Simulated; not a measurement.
# Re2Ga2Si2, PBEsol with spin-orbit coupling: a self-consistent calculation at fixed positions

Program: an electronic-structure code (development build), plane waves with its own PAW datasets. The cell is strained, with displaced atoms. It was generated, and needn't be a real material.

## Input

Lengths are in Å, energies in eV and positions fractional. Keys for the starting density, mixing and convergence are left out.

```yaml
crystal:
  lattice:
    - [3.241034, -0.009433, -0.007119]
    - [-0.009433, 3.220762, 0.003903]
    - [-0.017951, 0.009841, 8.119957]
  atoms:
    - { symbol: Re, position: [0.732466, 0.731263, 0.730704], spin: 2, spin_axis: [0.99999, -0.00291, -0.0022] }
    - { symbol: Re, position: [0.231912, 0.224736, 0.271862], spin: 2, spin_axis: [0.99999, -0.00291, -0.0022] }
    - { symbol: Ga, position: [0.248753, 0.258032, 0.914344] }
    - { symbol: Ga, position: [0.722646, 0.748353, 0.079397] }
    - { symbol: Si, position: [0.777977, 0.737218, 0.40336] }
    - { symbol: Si, position: [0.256918, 0.230152, 0.565099] }
kpoints:
  mp_grid: { grid: [6, 6, 3], shift: [0.5, 0.0, 0.0] }
magnetization:
  noncollinear: true
  spin_orbit: true
scf:
  occupations: { method: gaussian, width: 0.0155 }
hamiltonian:
  pseudopotentials: { kind: paw_fr }
  xc: pbesol
basis:
  ecutwfc: 420
```

## Result

- Free energy: -30258.3308 eV per cell, -5043.0551 eV per atom (its zero depends on the PAW datasets)
- Energy extrapolated to zero smearing: -30258.3308 eV per cell
- Valence electrons: 64
- k-points at the start of the run: 108
- Spin: spinor wavefunctions, with every site's spin moment under 0.01 μB

Electrons near each atom are the smooth valence density's integral over a sphere (radii in Å: Re 1.40, Ga 1.40, Si 1.40). The spheres may overlap, only waves up to 11 Å⁻¹ are summed, and the values aren't ionic charges.

| Atom | Electrons |
|---|---|
| Re 1 | 13.73 |
| Re 2 | 13.98 |
| Ga 3 | 12.38 |
| Ga 4 | 12.38 |
| Si 5 | 4.00 |
| Si 6 | 3.85 |

Long-wave Fourier components of the smooth valence density, as its integral over the cell times exp(-iG·r), in electrons:

| h k l | d, Å | Re | Im |
|---|---|---|---|
| 0 0 1 | 8.120 | 11.8 | -0.12 |
| 0 0 2 | 4.060 | -7.89 | 1.21 |
| 1 0 0 | 3.241 | -1.33 | -0.19 |
| 0 1 0 | 3.221 | -0.14 | 0.04 |
| 1 0 -1 | 3.015 | 4.92 | 1.55 |
| 1 0 1 | 3.006 | -7.79 | -0.90 |
| 0 1 1 | 2.996 | -6.79 | -1.95 |
| 0 1 -1 | 2.991 | 5.57 | 2.78 |
| 0 0 3 | 2.707 | 5.81 | -0.15 |
| 1 0 -2 | 2.538 | -17.3 | -1.52 |
| 1 0 2 | 2.527 | 15.8 | 2.02 |
| 0 1 2 | 2.526 | 16.1 | 0.39 |
| 0 1 -2 | 2.520 | -17.0 | 0.21 |
| 1 -1 0 | 2.291 | 27.3 | 1.24 |

This state isn't known to be the ground state.
